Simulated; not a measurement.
# Nd2NO3Al, a composed functional +U: a self-consistent calculation at fixed positions

Program: an electronic-structure code (development build), plane waves with its own PAW datasets. The cell is strained, with displaced atoms. It was generated, and needn't be a real material.

## Input

Lengths are in Å, energies in eV and positions fractional. Keys for the starting density, mixing and convergence are left out.

```yaml
crystal:
  lattice:
    - [0.001335, 3.711882, 1.9e-05]
    - [3.717343, 0.001335, -0.001294]
    - [1.861528, 1.856576, -6.271148]
  atoms:
    - { symbol: Nd, position: [0.589575, 0.711091, 0.728106] }
    - { symbol: "N", position: [0.143745, 0.145707, 0.646712] }
    - { symbol: O, position: [0.44577, 0.037453, 0.986678] }
    - { symbol: O, position: [0.063263, 0.423509, 0.978639] }
    - { symbol: Al, position: [0.982349, 0.004166, 0.979626] }
    - { symbol: O, position: [0.847966, 0.88036, 0.333527] }
    - { symbol: Nd, position: [0.331423, 0.36294, 0.259048] }
kpoints:
  mp_grid: { grid: [5, 5, 3], shift: [0.0, 0.5, 0.5] }
magnetization:
  spin_polarized: false
scf:
  occupations: { method: fermi_dirac }
hamiltonian:
  pseudopotentials: { kind: paw }
  xc: { exchange: { rpw86: 0.13, slater: 0.87 }, correlation: lyp }
  hubbard:
    projectors: all-electron-ortho-atomic
    sites: [{ species: Nd, l: f, u_eff: 5.46 }]
basis:
  ecutwfc: 420
```

## Result

- Free energy: -16751.6679 eV per cell, -2393.0954 eV per atom (its zero depends on the PAW datasets)
- Energy extrapolated to zero smearing: -16751.5701 eV per cell
- Valence electrons: 54
- k-points at the start of the run: 38
- Spin: not polarised

Electrons near each atom are the smooth valence density's integral over a sphere (radii in Å: Nd 1.40, N 1.02, O 0.95, Al 1.40). The spheres may overlap, only waves up to 11 Å⁻¹ are summed, and the values aren't ionic charges.

| Atom | Electrons |
|---|---|
| Nd 1 | 11.67 |
| N 2 | 4.79 |
| O 3 | 5.85 |
| O 4 | 5.91 |
| Al 5 | 4.62 |
| O 6 | 5.59 |
| Nd 7 | 11.61 |

Eigenvalues of the Hubbard occupation matrices (for one spin):

- Nd 1 4f: 0.01 0.02 0.02 0.03 0.03 0.49 0.99
- Nd 7 4f: 0.01 0.01 0.01 0.02 0.02 0.60 0.99

Long-wave Fourier components of the smooth valence density, as its integral over the cell times exp(-iG·r), in electrons:

| h k l | d, Å | Re | Im |
|---|---|---|---|
| 0 0 1 | 6.271 | 5.28 | 0.29 |
| 0 1 1 | 3.565 | -9.25 | -1.96 |
| 0 1 0 | 3.563 | 0.22 | -1.62 |
| 1 0 0 | 3.559 | -4.48 | -5.29 |
| 1 0 1 | 3.559 | -5.80 | -6.69 |
| 0 0 2 | 3.135 | -7.21 | 1.55 |
| 0 1 2 | 2.779 | 1.52 | -4.17 |
| 0 1 -1 | 2.777 | 3.55 | -4.68 |
| 1 0 -1 | 2.776 | 1.45 | -1.11 |
| 1 0 2 | 2.776 | 2.61 | -0.26 |
| 1 1 1 | 2.628 | 9.33 | -1.44 |
| 1 -1 0 | 2.626 | 10.5 | 6.64 |
| 1 1 2 | 2.424 | -11.2 | -3.25 |
| 1 1 0 | 2.423 | -11.7 | 0.27 |

This state isn't known to be the ground state.
